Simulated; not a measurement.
# O8Ta2In2, PBE: a self-consistent calculation at fixed positions

Program: an electronic-structure code (development build), plane waves with its own PAW datasets. The cell is disordered. It was generated, and needn't be a real material. It carries a charge of -2 e.

## Input

Lengths are in Å, energies in eV and positions fractional. Keys for the starting density, mixing and convergence are left out.

```yaml
crystal:
  lattice:
    - [5.821267, -0.466914, -0.386744]
    - [0.073603, 5.813039, 0.096175]
    - [0.173878, -0.062155, 4.837]
  atoms:
    - { symbol: O, position: [0.666636, 0.869257, 0.310044] }
    - { symbol: O, position: [0.403878, 0.014955, 0.232409] }
    - { symbol: O, position: [0.042191, 0.94918, 0.015917] }
    - { symbol: O, position: [0.77178, 0.59297, 0.396671] }
    - { symbol: O, position: [0.758435, 0.48542, 0.751438] }
    - { symbol: O, position: [0.098818, 0.556162, 0.833244] }
    - { symbol: O, position: [0.608453, 0.321105, 0.457662] }
    - { symbol: O, position: [0.300785, 0.295387, 0.517945] }
    - { symbol: Ta, position: [0.073019, 0.906076, 0.519958] }
    - { symbol: Ta, position: [0.579901, 0.880641, 0.805698] }
    - { symbol: In, position: [0.910049, 0.298364, 0.143538] }
    - { symbol: In, position: [0.430547, 0.391471, 0.017874] }
kpoints:
  mp_grid: { grid: [3, 3, 4], shift: [0.0, 0.5, 0.5] }
magnetization:
  spin_polarized: false
scf:
  occupations: { method: fermi_dirac }
  lower_state_search: "off"
hamiltonian:
  pseudopotentials: { kind: paw }
  xc: pbe
total_charge: -2
basis:
  ecutwfc: 420
```

## Result

- Free energy: -35555.5012 eV per cell, -2962.9584 eV per atom (its zero depends on the PAW datasets)
- Energy extrapolated to zero smearing: -35555.3635 eV per cell
- Valence electrons: 102
- k-points at the start of the run: 18
- Spin: not polarised

Electrons near each atom are the smooth valence density's integral over a sphere (radii in Å: O 0.95, Ta 1.40, In 1.40). The spheres may overlap, only waves up to 11 Å⁻¹ are summed, and the values aren't ionic charges.

| Atom | Electrons |
|---|---|
| O 1 | 5.49 |
| O 2 | 5.49 |
| O 3 | 5.52 |
| O 4 | 5.53 |
| O 5 | 5.48 |
| O 6 | 5.47 |
| O 7 | 5.49 |
| O 8 | 5.44 |
| Ta 9 | 10.76 |
| Ta 10 | 10.81 |
| In 11 | 11.51 |
| In 12 | 11.47 |

Long-wave Fourier components of the smooth valence density, as the integral over the cell of the density times exp(-iG·r), in electrons:

| h k l | d, Å | Re | Im |
|---|---|---|---|
| 1 0 0 | 5.837 | -2.87 | 7.70 |
| 0 1 0 | 5.801 | -0.09 | -4.88 |
| 0 0 1 | 4.838 | 2.24 | -3.63 |
| 1 -1 0 | 4.262 | 5.84 | -10.1 |
| 1 1 0 | 3.981 | -3.13 | -2.19 |
| 1 0 -1 | 3.779 | -4.15 | -1.95 |
| 0 1 1 | 3.720 | -14.7 | -10.6 |
| 0 1 -1 | 3.712 | 5.19 | 0.03 |
| 1 0 1 | 3.673 | 2.25 | -3.19 |
| 1 -1 -1 | 3.235 | -3.60 | 14.0 |
| 1 -1 1 | 3.163 | -5.63 | 12.1 |
| 1 1 -1 | 3.102 | 7.86 | 2.02 |
| 1 1 1 | 3.047 | -2.99 | -0.77 |
| 2 0 0 | 2.918 | 8.35 | -3.74 |

This state isn't known to be the ground state.
